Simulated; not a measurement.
# Y2Ge2K2S8, PBE: a self-consistent calculation at fixed positions

Program: an electronic-structure code (development build), plane waves with its own PAW datasets. The cell is a slab in vacuum. It was generated, and needn't be a real material.

## Input

Lengths are in Å, energies in eV and positions fractional. Keys for the starting density, mixing and convergence are left out.

```yaml
crystal:
  lattice:
    - [6.592361, 0.0, 0.0]
    - [-0.068103, 8.908886, 0.0]
    - [0.0, 0.0, 16.576262]
  atoms:
    - { symbol: "Y", position: [0.468197, 0.530316, 0.047827] }
    - { symbol: "Y", position: [0.970708, 0.291409, 0.236566] }
    - { symbol: Ge, position: [0.500789, 0.510377, 0.250061] }
    - { symbol: Ge, position: [0.990396, 0.291302, 0.026882] }
    - { symbol: K, position: [0.484274, 0.03978, 0.053249] }
    - { symbol: K, position: [0.979192, 0.810238, 0.216978] }
    - { symbol: S, position: [0.521732, 0.743598, 0.173385] }
    - { symbol: S, position: [0.022315, 0.104734, 0.112395] }
    - { symbol: S, position: [0.759034, 0.5352, 0.326496] }
    - { symbol: S, position: [0.239603, 0.100168, 0.315418] }
    - { symbol: S, position: [0.242445, 0.507845, 0.315867] }
    - { symbol: S, position: [0.737366, 0.101652, 0.338082] }
    - { symbol: S, position: [0.584351, 0.330169, 0.158516] }
    - { symbol: S, position: [0.084735, 0.495839, 0.111584] }
kpoints:
  mp_grid: { grid: [3, 2, 1], shift: [0.0, 0.0, 0.0] }
magnetization:
  spin_polarized: false
scf:
  occupations: { method: fermi_dirac }
  lower_state_search: "off"
hamiltonian:
  pseudopotentials: { kind: paw }
  xc: pbe
basis:
  ecutwfc: 420
```

## Result

- Free energy: -26586.8687 eV per cell, -1899.0621 eV per atom (its zero depends on the PAW datasets)
- Energy extrapolated to zero smearing: -26586.7019 eV per cell
- Valence electrons: 116
- k-points at the start of the run: 4
- Spin: not polarised

Electrons near each atom are the smooth valence density's integral over a sphere (radii in Å: Y 1.40, Ge 1.40, K 1.40, S 1.32). The spheres may overlap, only waves up to 11 Å⁻¹ are summed, and the values aren't ionic charges.

| Atom | Electrons |
|---|---|
| Y 1 | 8.76 |
| Y 2 | 8.78 |
| Ge 3 | 13.53 |
| Ge 4 | 12.87 |
| K 5 | 7.79 |
| K 6 | 7.81 |
| S 7 | 5.21 |
| S 8 | 5.40 |
| S 9 | 5.31 |
| S 10 | 4.94 |
| S 11 | 5.42 |
| S 12 | 4.91 |
| S 13 | 5.36 |
| S 14 | 5.31 |

Long-wave Fourier components of the smooth valence density, as the integral over the cell of the density times exp(-iG·r), in electrons:

| h k l | d, Å | Re | Im |
|---|---|---|---|
| 0 0 1 | 16.576 | 38.5 | -80.1 |
| 0 1 0 | 8.909 | -23.7 | -22.0 |
| 0 0 2 | 8.288 | -19.9 | -22.7 |
| 0 1 1 | 7.847 | -15.2 | 5.88 |
| 0 1 -1 | 7.847 | 2.59 | -30.6 |
| 1 0 0 | 6.592 | 0.90 | 0.89 |
| 1 0 1 | 6.125 | 4.23 | -1.75 |
| 1 0 -1 | 6.125 | 0.04 | -4.23 |
| 0 1 2 | 6.068 | 8.25 | -6.61 |
| 0 1 -2 | 6.068 | 12.2 | -12.6 |
| 0 0 3 | 5.525 | 17.1 | 2.07 |
| 1 -1 0 | 5.319 | 10.0 | 18.8 |
| 1 1 0 | 5.280 | 13.2 | -16.0 |
| 1 0 2 | 5.159 | 0.69 | -3.73 |

This state isn't known to be the ground state.
